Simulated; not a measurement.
# N6Co2Sr2, PBE: a self-consistent calculation at fixed positions

Program: an electronic-structure code (development build), plane waves with its own PAW datasets. The cell is disordered. It was generated, and needn't be a real material.

## Input

Lengths are in Å, energies in eV and positions fractional. Keys for the starting density, mixing and convergence are left out.

```yaml
crystal:
  lattice:
    - [4.737859, 0.428432, -0.02031]
    - [-1.196804, 4.875091, 0.083384]
    - [-0.030983, -0.422364, 5.309616]
  atoms:
    - { symbol: "N", position: [0.833869, 0.913903, 0.090316] }
    - { symbol: "N", position: [0.230128, 0.416827, 0.602284] }
    - { symbol: "N", position: [0.854774, 0.381682, 0.615007] }
    - { symbol: Co, position: [0.979714, 0.788554, 0.574312] }
    - { symbol: Co, position: [0.595585, 0.134597, 0.322745] }
    - { symbol: Sr, position: [0.471712, 0.078601, 0.814459] }
    - { symbol: Sr, position: [0.365579, 0.590108, 0.181175] }
    - { symbol: "N", position: [0.852976, 0.514057, 0.274153] }
    - { symbol: "N", position: [0.177702, 0.018795, 0.202486] }
    - { symbol: "N", position: [0.016916, 0.247487, 0.362563] }
kpoints:
  mp_grid: { grid: [4, 4, 4], shift: [0.5, 0.0, 0.0] }
magnetization:
  spin_polarized: false
scf:
  occupations: { method: fermi_dirac }
  lower_state_search: "off"
hamiltonian:
  pseudopotentials: { kind: paw }
  xc: pbe
basis:
  ecutwfc: 420
```

## Result

- Free energy: -19630.4456 eV per cell, -1963.0446 eV per atom (its zero depends on the PAW datasets)
- Energy extrapolated to zero smearing: -19630.2964 eV per cell
- Valence electrons: 84
- k-points at the start of the run: 32
- Spin: not polarised

Electrons near each atom are the smooth valence density's integral over a sphere (radii in Å: N 1.02, Co 1.39, Sr 1.40). The spheres may overlap, only waves up to 11 Å⁻¹ are summed, and the values aren't ionic charges.

| Atom | Electrons |
|---|---|
| N 1 | 4.59 |
| N 2 | 4.66 |
| N 3 | 4.68 |
| Co 4 | 16.47 |
| Co 5 | 17.10 |
| Sr 6 | 8.33 |
| Sr 7 | 8.33 |
| N 8 | 4.68 |
| N 9 | 4.78 |
| N 10 | 4.89 |

Long-wave Fourier components of the smooth valence density, as its integral over the cell times exp(-iG·r), in electrons:

| h k l | d, Å | Re | Im |
|---|---|---|---|
| 0 0 1 | 5.315 | -19.5 | -15.4 |
| 0 1 0 | 4.954 | 10.7 | -3.31 |
| 1 0 0 | 4.702 | 4.67 | 5.88 |
| 0 1 -1 | 3.742 | 11.0 | 3.08 |
| 1 -1 0 | 3.701 | -10.4 | -12.2 |
| 1 0 -1 | 3.569 | -17.9 | -13.4 |
| 0 1 1 | 3.516 | -6.78 | -3.19 |
| 1 0 1 | 3.476 | -8.47 | 4.21 |
| 1 1 0 | 3.179 | -3.54 | 22.5 |
| 1 -1 1 | 3.075 | 10.5 | 15.4 |
| 1 -1 -1 | 3.001 | -1.21 | 3.60 |
| 1 1 -1 | 2.800 | 1.30 | -5.77 |
| 1 1 1 | 2.661 | 1.55 | -15.3 |
| 0 0 2 | 2.658 | -8.89 | -6.82 |

This state isn't known to be the ground state.
